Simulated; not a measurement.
# Y2C2I2, PBE with spin-orbit coupling: a self-consistent calculation at fixed positions

Program: an electronic-structure code (development build), plane waves with its own PAW datasets. The cell is strained, with displaced atoms. It was generated, and needn't be a real material.

## Input

Lengths are in Å, energies in eV and positions fractional. Keys for the starting density, mixing and convergence are left out.

```yaml
crystal:
  lattice:
    - [-0.008364, 3.903327, 0.006883]
    - [3.633909, -1.959424, -0.001069]
    - [0.540861, -0.019684, -10.539012]
  atoms:
    - { symbol: "Y", position: [0.165338, 0.309399, 0.865989] }
    - { symbol: "Y", position: [0.788303, 0.664751, 0.127218] }
    - { symbol: C, position: [0.421062, 0.839257, 0.966935] }
    - { symbol: C, position: [0.536672, 0.135235, 0.021807] }
    - { symbol: I, position: [0.194074, 0.384079, 0.310738] }
    - { symbol: I, position: [0.856636, 0.688957, 0.655533] }
kpoints:
  mp_grid: { grid: [5, 5, 2], shift: [0.5, 0.5, 0.0] }
magnetization:
  noncollinear: true
  spin_orbit: true
scf:
  occupations: { method: fermi_dirac }
hamiltonian:
  pseudopotentials: { kind: paw_fr }
  xc: pbe
basis:
  ecutwfc: 420
```

## Result

- Free energy: -23237.2570 eV per cell, -3872.8762 eV per atom (its zero depends on the PAW datasets)
- Energy extrapolated to zero smearing: -23237.2265 eV per cell
- Valence electrons: 64
- k-points at the start of the run: 26
- Spin: spinor wavefunctions, with every site's spin moment under 0.01 μB

Electrons near each atom are the smooth valence density's integral over a sphere (radii in Å: Y 1.40, C 1.06, I 1.40). The spheres may overlap, only waves up to 11 Å⁻¹ are summed, and the values aren't ionic charges.

| Atom | Electrons |
|---|---|
| Y 1 | 8.94 |
| Y 2 | 9.04 |
| C 3 | 4.40 |
| C 4 | 4.40 |
| I 5 | 15.21 |
| I 6 | 15.13 |

Long-wave Fourier components of the smooth valence density, as its integral over the cell times exp(-iG·r), in electrons:

| h k l | d, Å | Re | Im |
|---|---|---|---|
| 0 0 1 | 10.539 | 6.34 | -1.02 |
| 0 0 2 | 5.270 | -10.1 | -3.00 |
| 0 1 0 | 3.625 | -15.5 | 2.91 |
| 0 0 3 | 3.513 | 16.9 | 7.03 |
| 0 1 1 | 3.483 | -3.76 | 2.04 |
| 1 -1 0 | 3.443 | 13.3 | 0.96 |
| 1 0 0 | 3.431 | 10.3 | -1.77 |
| 0 1 -1 | 3.376 | 13.3 | -7.80 |
| 1 -1 -1 | 3.299 | -14.0 | 1.22 |
| 1 0 1 | 3.283 | -15.5 | 2.23 |
| 1 -1 1 | 3.247 | 6.91 | 1.72 |
| 1 0 -1 | 3.243 | 1.43 | -4.20 |
| 0 1 2 | 3.060 | 31.5 | 1.04 |
| 1 -1 -2 | 2.919 | 14.1 | -1.20 |

This state isn't known to be the ground state.
